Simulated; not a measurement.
# YN, PBE: a self-consistent calculation at fixed positions

Program: an electronic-structure code (development build), plane waves with its own PAW datasets. The cell is a known structure type with other elements put in, then strained and with its atoms displaced. It was generated, and needn't be a real material.

## Input

Lengths are in Å, energies in eV and positions fractional. Keys for the starting density, mixing and convergence are left out.

```yaml
crystal:
  lattice:
    - [-0.020077, 2.479412, 2.560712]
    - [2.484501, 0.000607, 2.540028]
    - [2.452629, 2.426855, 0.03248]
  atoms:
    - { symbol: "Y", position: [0.005082, 0.01663, 0.98041] }
    - { symbol: "N", position: [0.476205, 0.523664, 0.49864] }
kpoints:
  mp_grid: { grid: [6, 6, 6], shift: [0.5, 0.0, 0.5] }
magnetization:
  spin_polarized: false
scf:
  occupations: { method: fermi_dirac, width: 0.029 }
  lower_state_search: "off"
hamiltonian:
  pseudopotentials: { kind: paw }
  xc: pbe
basis:
  ecutwfc: 420
```

## Result

- Free energy: -4236.0344 eV per cell, -2118.0172 eV per atom (its zero depends on the PAW datasets)
- Energy extrapolated to zero smearing: -4236.0344 eV per cell
- Valence electrons: 16
- k-points at the start of the run: 108
- Spin: not polarised

Electrons near each atom are the smooth valence density's integral over a sphere (radii in Å: Y 1.40, N 1.02). The spheres may overlap, only waves up to 11 Å⁻¹ are summed, and the values aren't ionic charges.

| Atom | Electrons |
|---|---|
| Y 1 | 8.97 |
| N 2 | 4.79 |

Long-wave Fourier components of the smooth valence density, as its integral over the cell times exp(-iG·r), in electrons:

| h k l | d, Å | Re | Im |
|---|---|---|---|
| 1 0 0 | 2.909 | 1.70 | -0.68 |
| 0 1 0 | 2.877 | 1.65 | -0.02 |
| 1 1 1 | 2.877 | 1.64 | -0.10 |
| 0 0 1 | 2.827 | 1.56 | 0.58 |
| 1 1 0 | 2.534 | 7.23 | -0.57 |
| 0 1 1 | 2.478 | 7.00 | -0.34 |
| 1 0 1 | 2.452 | 6.86 | 0.83 |
| 2 1 1 | 1.781 | 3.70 | 0.15 |
| 1 2 1 | 1.776 | 3.67 | -0.47 |
| 1 0 -1 | 1.767 | 3.61 | -0.11 |
| 1 -1 0 | 1.762 | 3.54 | 0.60 |
| 0 1 -1 | 1.743 | 3.45 | -0.69 |
| 1 1 2 | 1.725 | 3.40 | 0.24 |
| 2 1 0 | 1.530 | 0.34 | -0.39 |

This state isn't known to be the ground state.
